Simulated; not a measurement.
# P2K4I, PBE: a self-consistent calculation at fixed positions

Program: an electronic-structure code (development build), plane waves with its own PAW datasets. The cell is a known structure type with other elements put in, at an estimated volume. It was generated, and needn't be a real material.

## Input

Lengths are in Å, energies in eV and positions fractional. Keys for the starting density, mixing and convergence are left out.

```yaml
crystal:
  lattice:
    - [5.990984, 0.0, 0.0]
    - [-2.995492, 5.188344, 0.0]
    - [0.0, -3.458892, 8.981469]
  atoms:
    - { symbol: P, position: [0.07885, 0.1577, 0.23655] }
    - { symbol: P, position: [0.92115, 0.8423, 0.76345] }
    - { symbol: K, position: [0.37662, 0.75324, 0.12986] }
    - { symbol: K, position: [0.62338, 0.24676, 0.87014] }
    - { symbol: K, position: [0.20862, 0.41724, 0.62586] }
    - { symbol: K, position: [0.79138, 0.58276, 0.37414] }
    - { symbol: I, position: [0.0, 0.0, 0.0] }
kpoints:
  mp_grid: { grid: [4, 4, 2], shift: [0.0, 0.5, 0.5] }
magnetization:
  spin_polarized: false
scf:
  occupations: { method: fermi_dirac }
  lower_state_search: "off"
hamiltonian:
  pseudopotentials: { kind: paw }
  xc: pbe
basis:
  ecutwfc: 420
```

## Result

- Free energy: -15172.3732 eV per cell, -2167.4819 eV per atom (its zero depends on the PAW datasets)
- Energy extrapolated to zero smearing: -15172.2760 eV per cell
- Valence electrons: 63
- k-points at the start of the run: 10
- Spin: not polarised

Electrons near each atom are the smooth valence density's integral over a sphere (radii in Å: P 1.39, K 1.40, I 1.40). The spheres may overlap, only waves up to 11 Å⁻¹ are summed, and the values aren't ionic charges.

| Atom | Electrons |
|---|---|
| P 1 | 4.75 |
| P 2 | 4.75 |
| K 3 | 7.82 |
| K 4 | 7.82 |
| K 5 | 7.81 |
| K 6 | 7.81 |
| I 7 | 15.70 |

Long-wave Fourier components of the smooth valence density, as its integral over the cell times exp(-iG·r), in electrons:

| h k l | d, Å | Re | Im |
|---|---|---|---|
| 0 0 1 | 8.982 | 16.2 | 0.00 |
| 0 1 -1 | 5.095 | 14.1 | 0.00 |
| 1 0 0 | 5.095 | 14.1 | 0.00 |
| 1 -1 0 | 5.095 | 14.1 | 0.00 |
| 0 1 0 | 4.842 | 5.95 | 0.00 |
| 1 0 -1 | 4.842 | 5.95 | 0.00 |
| 1 -1 1 | 4.842 | 5.95 | 0.00 |
| 0 0 2 | 4.491 | 5.15 | 0.00 |
| 0 1 -2 | 4.110 | 3.80 | 0.00 |
| 1 0 1 | 4.110 | 3.80 | 0.00 |
| 1 -1 -1 | 4.110 | 3.80 | 0.00 |
| 0 1 1 | 3.738 | 27.9 | 0.00 |
| 1 0 -2 | 3.738 | 27.9 | 0.00 |
| 1 -1 2 | 3.738 | 27.9 | 0.00 |

This state isn't known to be the ground state.
